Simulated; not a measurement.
# Pt3Mg3Nd3, r2SCAN: a self-consistent calculation at fixed positions

Program: an electronic-structure code (development build), plane waves with its own PAW datasets. The cell is strained, with displaced atoms. It was generated, and needn't be a real material.

## Input

Lengths are in Å, energies in eV and positions fractional. Keys for the starting density, mixing and convergence are left out.

```yaml
crystal:
  lattice:
    - [7.639685, 0.022886, -0.013919]
    - [-3.800022, 6.557994, 0.03277]
    - [-0.007649, 0.016379, 4.209791]
  atoms:
    - { symbol: Pt, position: [0.330142, 0.66191, 0.498515] }
    - { symbol: Pt, position: [0.669958, 0.336713, 0.489394] }
    - { symbol: Mg, position: [0.244892, 0.000144, 0.50104] }
    - { symbol: Mg, position: [0.756513, 0.752104, 0.496825] }
    - { symbol: Mg, position: [0.998873, 0.244332, 0.491435] }
    - { symbol: Pt, position: [0.002308, 0.008775, 0.995263] }
    - { symbol: Nd, position: [0.58965, 0.001865, 0.979721] }
    - { symbol: Nd, position: [0.41319, 0.417835, 0.989758] }
    - { symbol: Nd, position: [0.994689, 0.584113, 0.008299] }
kpoints:
  mp_grid: { grid: [3, 3, 4], shift: [0.5, 0.0, 0.5] }
magnetization:
  spin_polarized: false
scf:
  occupations: { method: fermi_dirac }
  lower_state_search: standard
hamiltonian:
  pseudopotentials: { kind: paw }
  xc: r2scan
basis:
  ecutwfc: 500
```

## Result

- Free energy: -65425.1639 eV per cell, -7269.4627 eV per atom (its zero depends on the PAW datasets)
- Energy extrapolated to zero smearing: -65424.6015 eV per cell
- Valence electrons: 126
- k-points at the start of the run: 18
- Spin: not polarised

Electrons near each atom are the smooth valence density's integral over a sphere (radii in Å: Pt 1.40, Mg 1.40, Nd 1.40). The spheres may overlap, only waves up to 11 Å⁻¹ are summed, and the values aren't ionic charges.

| Atom | Electrons |
|---|---|
| Pt 1 | 16.99 |
| Pt 2 | 17.00 |
| Mg 3 | 8.98 |
| Mg 4 | 8.99 |
| Mg 5 | 9.02 |
| Pt 6 | 17.00 |
| Nd 7 | 11.48 |
| Nd 8 | 11.49 |
| Nd 9 | 11.48 |

Long-wave Fourier components of the smooth valence density, as its integral over the cell times exp(-iG·r), in electrons:

| h k l | d, Å | Re | Im |
|---|---|---|---|
| 1 0 0 | 6.622 | 2.21 | 0.40 |
| 1 -1 0 | 6.587 | 1.69 | 0.73 |
| 0 1 0 | 6.569 | 0.30 | -0.99 |
| 0 0 1 | 4.210 | -11.0 | 0.08 |
| 2 -1 0 | 3.820 | 22.0 | -1.48 |
| 1 1 0 | 3.809 | 21.7 | -0.17 |
| 1 -2 0 | 3.790 | 20.8 | 1.50 |
| 1 -1 -1 | 3.559 | 12.4 | 0.10 |
| 0 1 1 | 3.557 | 11.5 | 1.15 |
| 1 0 1 | 3.554 | 11.6 | -1.13 |
| 1 0 -1 | 3.551 | 10.5 | 1.41 |
| 1 -1 1 | 3.536 | 10.5 | 1.46 |
| 0 1 -1 | 3.532 | 12.2 | -2.48 |
| 2 0 0 | 3.311 | 5.67 | 0.27 |

This state isn't known to be the ground state.
